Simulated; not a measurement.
# SiCaO4Li2, PBE: a self-consistent calculation at fixed positions

Program: an electronic-structure code (development build), plane waves with its own PAW datasets. The cell is strained, with displaced atoms. It was generated, and needn't be a real material.

## Input

Lengths are in Å, energies in eV and positions fractional. Keys for the starting density, mixing and convergence are left out.

```yaml
crystal:
  lattice:
    - [-2.578665, 2.542802, 3.213275]
    - [2.570776, -2.502912, 3.176096]
    - [2.515824, 2.440071, -3.182235]
  atoms:
    - { symbol: Si, position: [0.004478, 0.974283, 0.981766] }
    - { symbol: Ca, position: [0.485963, 0.463807, 0.975823] }
    - { symbol: O, position: [0.286669, 0.350132, 0.339895] }
    - { symbol: O, position: [0.674481, 0.052667, 0.011723] }
    - { symbol: O, position: [0.020456, 0.998158, 0.663621] }
    - { symbol: O, position: [0.03968, 0.670524, 0.01007] }
    - { symbol: Li, position: [0.72063, 0.253429, 0.512277] }
    - { symbol: Li, position: [0.26425, 0.764497, 0.496492] }
kpoints:
  mp_grid: { grid: [5, 5, 5], shift: [0.5, 0.0, 0.5] }
magnetization:
  spin_polarized: false
scf:
  occupations: { method: gaussian, width: 0.011 }
  lower_state_search: "off"
hamiltonian:
  pseudopotentials: { kind: paw }
  xc: pbe
basis:
  ecutwfc: 420
```

## Result

- Free energy: -5141.8941 eV per cell, -642.7368 eV per atom (its zero depends on the PAW datasets)
- Energy extrapolated to zero smearing: -5141.8941 eV per cell
- Valence electrons: 44
- k-points at the start of the run: 63
- Spin: not polarised

Electrons near each atom are the smooth valence density's integral over a sphere (radii in Å: Si 1.40, Ca 1.40, O 0.95, Li 1.40). The spheres may overlap, only waves up to 11 Å⁻¹ are summed, and the values aren't ionic charges.

| Atom | Electrons |
|---|---|
| Si 1 | 7.58 |
| Ca 2 | 8.57 |
| O 3 | 5.87 |
| O 4 | 5.78 |
| O 5 | 5.89 |
| O 6 | 5.92 |
| Li 7 | 3.44 |
| Li 8 | 4.32 |

Long-wave Fourier components of the smooth valence density, as the integral over the cell of the density times exp(-iG·r), in electrons:

| h k l | d, Å | Re | Im |
|---|---|---|---|
| 1 0 -1 | 3.983 | -0.29 | 1.44 |
| 0 1 0 | 3.975 | -0.25 | -2.59 |
| 1 0 0 | 3.952 | 0.99 | -3.13 |
| 0 1 -1 | 3.905 | -0.59 | -2.21 |
| 1 -1 0 | 3.604 | 6.36 | -0.52 |
| 0 0 1 | 3.515 | 8.34 | 0.61 |
| 1 1 -1 | 3.195 | -3.74 | 1.74 |
| 1 -1 -1 | 2.543 | -3.00 | -2.49 |
| 1 -1 1 | 2.491 | 0.88 | 0.19 |
| 2 0 -1 | 2.403 | 7.31 | -11.0 |
| 0 2 -1 | 2.378 | 4.96 | -10.6 |
| 1 1 0 | 2.373 | 7.82 | 11.3 |
| 1 1 -2 | 2.356 | 7.89 | 11.8 |
| 2 -1 -1 | 2.159 | -8.02 | -4.90 |

This state isn't known to be the ground state.
